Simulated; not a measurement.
# Cd2As2Ca, PBE: a self-consistent calculation at fixed positions

Program: an electronic-structure code (development build), plane waves with its own PAW datasets. The cell is a known structure type with other elements put in, at an estimated volume. It was generated, and needn't be a real material.

## Input

Lengths are in Å, energies in eV and positions fractional. Keys for the starting density, mixing and convergence are left out.

```yaml
crystal:
  lattice:
    - [2.230315, 3.863017, 0.0]
    - [-2.230315, 3.863017, 0.0]
    - [0.0, 0.0, 7.289182]
  atoms:
    - { symbol: Cd, position: [0.3333, 0.3334, 0.6297] }
    - { symbol: Cd, position: [0.6667, 0.6666, 0.3703] }
    - { symbol: As, position: [0.3333, 0.3334, 0.2387] }
    - { symbol: As, position: [0.6667, 0.6666, 0.7613] }
    - { symbol: Ca, position: [0.0, 0.0, 0.0] }
kpoints:
  mp_grid: { grid: [5, 5, 3], shift: [0.0, 0.0, 0.0] }
magnetization:
  spin_polarized: false
scf:
  occupations: { method: methfessel_paxton, width: 0.1532 }
  lower_state_search: "off"
hamiltonian:
  pseudopotentials: { kind: paw }
  xc: pbe
basis:
  ecutwfc: 420
```

## Result

- Free energy: -28040.9954 eV per cell, -5608.1991 eV per atom (its zero depends on the PAW datasets)
- Energy extrapolated to zero smearing: -28040.9953 eV per cell
- Valence electrons: 80
- k-points at the start of the run: 24
- Spin: not polarised

Electrons near each atom are the smooth valence density's integral over a sphere (radii in Å: Cd 1.40, As 1.40, Ca 1.40). The spheres may overlap, only waves up to 11 Å⁻¹ are summed, and the values aren't ionic charges.

| Atom | Electrons |
|---|---|
| Cd 1 | 18.72 |
| Cd 2 | 18.72 |
| As 3 | 14.09 |
| As 4 | 14.09 |
| Ca 5 | 8.39 |

Long-wave Fourier components of the smooth valence density, as its integral over the cell times exp(-iG·r), in electrons:

| h k l | d, Å | Re | Im |
|---|---|---|---|
| 0 0 1 | 7.289 | -14.6 | 0.00 |
| 0 1 0 | 3.863 | -20.5 | 0.00 |
| 1 1 0 | 3.863 | -20.4 | 0.00 |
| 1 0 0 | 3.863 | -20.4 | 0.00 |
| 0 0 2 | 3.645 | -17.8 | 0.00 |
| 0 1 1 | 3.413 | 14.8 | 0.00 |
| 0 1 -1 | 3.413 | 15.9 | 0.00 |
| 1 1 1 | 3.413 | 15.9 | 0.00 |
| 1 1 -1 | 3.413 | 14.8 | 0.00 |
| 1 0 1 | 3.413 | 14.8 | 0.00 |
| 1 0 -1 | 3.413 | 15.9 | 0.00 |
| 0 1 2 | 2.651 | -8.64 | 0.00 |
| 0 1 -2 | 2.651 | 38.3 | 0.00 |
| 1 1 2 | 2.651 | 38.3 | 0.00 |

This state isn't known to be the ground state.
